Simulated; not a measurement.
# AsY, r2SCAN: a self-consistent calculation at fixed positions

Program: an electronic-structure code (development build), plane waves with its own PAW datasets. The cell is a known structure type with other elements put in, then strained and with its atoms displaced. It was generated, and needn't be a real material.

## Input

Lengths are in Å, energies in eV and positions fractional. Keys for the starting density, mixing and convergence are left out.

```yaml
crystal:
  lattice:
    - [-0.059693, 2.872879, 2.732597]
    - [2.746322, -0.06308, 2.735984]
    - [2.820207, 2.95015, -0.136964]
  atoms:
    - { symbol: As, position: [0.487514, 0.461959, 0.494358] }
    - { symbol: "Y", position: [0.016245, 0.994931, 0.979302] }
kpoints:
  mp_grid: { grid: [6, 6, 5], shift: [0.5, 0.0, 0.5] }
magnetization:
  spin_polarized: false
scf:
  occupations: { method: fermi_dirac }
  lower_state_search: "off"
hamiltonian:
  pseudopotentials: { kind: paw }
  xc: r2scan
basis:
  ecutwfc: 500
```

## Result

- Free energy: -8727.7206 eV per cell, -4363.8603 eV per atom (its zero depends on the PAW datasets)
- Energy extrapolated to zero smearing: -8727.7184 eV per cell
- Valence electrons: 26
- k-points at the start of the run: 90
- Spin: not polarised

Electrons near each atom are the smooth valence density's integral over a sphere (radii in Å: As 1.40, Y 1.40). The spheres may overlap, only waves up to 11 Å⁻¹ are summed, and the values aren't ionic charges.

| Atom | Electrons |
|---|---|
| As 1 | 14.40 |
| Y 2 | 8.91 |

Long-wave Fourier components of the smooth valence density, as the integral over the cell of the density times exp(-iG·r), in electrons:

| h k l | d, Å | Re | Im |
|---|---|---|---|
| 0 0 1 | 3.403 | -5.09 | 0.39 |
| 1 0 0 | 3.286 | -5.00 | -1.44 |
| 0 1 0 | 3.284 | -4.70 | -2.38 |
| 1 1 1 | 3.190 | -4.33 | -3.34 |
| 1 0 1 | 2.940 | 15.1 | 1.29 |
| 0 1 1 | 2.811 | 14.1 | 3.41 |
| 1 1 0 | 2.798 | 13.9 | 2.71 |
| 0 1 -1 | 2.078 | 10.3 | 1.21 |
| 1 1 2 | 2.035 | 9.60 | 3.30 |
| 1 0 -1 | 2.032 | 10.0 | -0.35 |
| 1 -1 0 | 2.029 | 10.0 | -1.55 |
| 2 1 1 | 1.979 | 9.16 | 2.83 |
| 1 2 1 | 1.938 | 8.32 | 4.07 |
| 1 0 2 | 1.792 | -3.97 | -0.57 |

This state isn't known to be the ground state.
